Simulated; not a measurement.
# TaN3, r2SCAN: a self-consistent calculation at fixed positions

Program: an electronic-structure code (development build), plane waves with its own PAW datasets. The cell is a known structure type with other elements put in, at an estimated volume. It was generated, and needn't be a real material.

## Input

Lengths are in Å, energies in eV and positions fractional. Keys for the starting density, mixing and convergence are left out.

```yaml
crystal:
  lattice:
    - [0.0, 3.406773, 0.0]
    - [3.406773, 0.0, 0.0]
    - [1.703387, 1.703387, -3.787166]
  atoms:
    - { symbol: Ta, position: [0.5, 0.5, 0.0] }
    - { symbol: "N", position: [0.0, 0.0, 0.0] }
    - { symbol: "N", position: [0.75, 0.25, 0.5] }
    - { symbol: "N", position: [0.25, 0.75, 0.5] }
kpoints:
  mp_grid: { grid: [6, 6, 5], shift: [0.5, 0.5, 0.0] }
magnetization:
  spin_polarized: false
scf:
  occupations: { method: fermi_dirac, width: 0.0326 }
  lower_state_search: "off"
hamiltonian:
  pseudopotentials: { kind: paw }
  xc: r2scan
basis:
  ecutwfc: 500
```

## Result

- Free energy: -11092.6668 eV per cell, -2773.1667 eV per atom (its zero depends on the PAW datasets)
- Energy extrapolated to zero smearing: -11092.6624 eV per cell
- Valence electrons: 28
- k-points at the start of the run: 54
- Spin: not polarised

Electrons near each atom are the smooth valence density's integral over a sphere (radii in Å: Ta 1.40, N 1.02). The spheres may overlap, only waves up to 11 Å⁻¹ are summed, and the values aren't ionic charges.

| Atom | Electrons |
|---|---|
| Ta 1 | 10.64 |
| N 2 | 4.58 |
| N 3 | 4.42 |
| N 4 | 4.42 |

Long-wave Fourier components of the smooth valence density, as its integral over the cell times exp(-iG·r), in electrons:

| h k l | d, Å | Re | Im |
|---|---|---|---|
| 0 0 1 | 3.787 | 4.16 | 0.00 |
| 0 1 0 | 3.107 | -3.19 | 0.00 |
| 0 1 1 | 3.107 | -3.19 | 0.00 |
| 1 0 0 | 3.107 | -3.19 | 0.00 |
| 1 0 1 | 3.107 | -3.19 | 0.00 |
| 1 1 1 | 2.409 | 2.17 | 0.00 |
| 1 -1 0 | 2.409 | 2.17 | 0.00 |
| 1 1 2 | 2.033 | 9.61 | 0.00 |
| 1 -1 1 | 2.033 | 9.62 | 0.00 |
| 1 -1 -1 | 2.033 | 9.62 | 0.00 |
| 1 1 0 | 2.033 | 9.62 | 0.00 |
| 0 1 2 | 2.028 | -1.42 | 0.00 |
| 0 1 -1 | 2.028 | -1.42 | 0.00 |
| 1 0 2 | 2.028 | -1.42 | 0.00 |

This state isn't known to be the ground state.
